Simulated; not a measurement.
# Mn3Hg3Hf4I2N4, r2SCAN: a self-consistent calculation at fixed positions

Program: an electronic-structure code (development build), plane waves with its own PAW datasets. The cell is a stack of two films. It was generated, and needn't be a real material.

## Input

Lengths are in Å, energies in eV and positions fractional. Keys for the starting density, mixing and convergence are left out.

```yaml
crystal:
  lattice:
    - [4.339427, 0.002857, 0.073349]
    - [0.002404, 3.59184, -0.07694]
    - [0.340395, -0.424296, 20.611286]
  atoms:
    - { symbol: Mn, position: [0.298666, 0.79535, 0.059753] }
    - { symbol: Mn, position: [0.792458, 0.79251, 0.171418] }
    - { symbol: Mn, position: [0.267366, 0.764558, 0.284935] }
    - { symbol: Hg, position: [0.813841, 0.28573, 0.054228] }
    - { symbol: Hg, position: [0.322194, 0.264309, 0.172845] }
    - { symbol: Hg, position: [0.787955, 0.294754, 0.289272] }
    - { symbol: Hf, position: [0.816934, 0.678077, 0.646617] }
    - { symbol: Hf, position: [0.314784, 0.171782, 0.950031] }
    - { symbol: Hf, position: [0.787349, 0.673449, 0.440714] }
    - { symbol: Hf, position: [0.293667, 0.17978, 0.759652] }
    - { symbol: I, position: [0.299635, 0.155567, 0.541303] }
    - { symbol: I, position: [0.794736, 0.653373, 0.858464] }
    - { symbol: "N", position: [0.305596, 0.67227, 0.383256] }
    - { symbol: "N", position: [0.814939, 0.166068, 0.698249] }
    - { symbol: "N", position: [0.78672, 0.170408, 0.386508] }
    - { symbol: "N", position: [0.31614, 0.653686, 0.695262] }
kpoints:
  mp_grid: { grid: [4, 5, 1], shift: [0.0, 0.5, 0.5] }
magnetization:
  spin_polarized: false
scf:
  occupations: { method: methfessel_paxton, width: 0.012 }
  lower_state_search: "off"
hamiltonian:
  pseudopotentials: { kind: paw }
  xc: r2scan
basis:
  ecutwfc: 500
```

## Result

- Free energy: -132717.3572 eV per cell, -8294.8348 eV per atom (its zero depends on the PAW datasets)
- Energy extrapolated to zero smearing: -132717.3571 eV per cell
- Valence electrons: 263
- k-points at the start of the run: 11
- Spin: not polarised

Electrons near each atom are the smooth valence density's integral over a sphere (radii in Å: Mn 1.40, Hg 1.40, Hf 1.40, I 1.40, N 1.02). The spheres may overlap, only waves up to 11 Å⁻¹ are summed, and the values aren't ionic charges.

| Atom | Electrons |
|---|---|
| Mn 1 | 14.24 |
| Mn 2 | 14.08 |
| Mn 3 | 14.20 |
| Hg 4 | 18.68 |
| Hg 5 | 18.69 |
| Hg 6 | 18.75 |
| Hf 7 | 23.97 |
| Hf 8 | 23.71 |
| Hf 9 | 23.90 |
| Hf 10 | 23.72 |
| I 11 | 15.10 |
| I 12 | 15.09 |
| N 13 | 4.51 |
| N 14 | 4.94 |
| N 15 | 4.86 |
| N 16 | 4.84 |

Long-wave Fourier components of the smooth valence density, as its integral over the cell times exp(-iG·r), in electrons:

| h k l | d, Å | Re | Im |
|---|---|---|---|
| 0 0 1 | 20.589 | 10.8 | -11.5 |
| 0 0 2 | 10.294 | -12.0 | -12.6 |
| 0 0 3 | 6.863 | 14.8 | -12.4 |
| 0 0 4 | 5.147 | 9.81 | 16.8 |
| 1 0 0 | 4.338 | -0.36 | 3.62 |
| 1 0 1 | 4.273 | 1.67 | -30.2 |
| 1 0 -1 | 4.216 | -24.1 | -28.4 |
| 0 0 5 | 4.118 | -6.56 | -13.5 |
| 1 0 2 | 4.046 | -4.49 | 0.04 |
| 1 0 -2 | 3.950 | 0.60 | 5.15 |
| 1 0 3 | 3.723 | 17.8 | 1.56 |
| 1 0 -3 | 3.612 | -3.01 | 8.58 |
| 0 1 0 | 3.590 | -1.40 | -8.65 |
| 0 1 -1 | 3.562 | 8.87 | -36.2 |

This state isn't known to be the ground state.
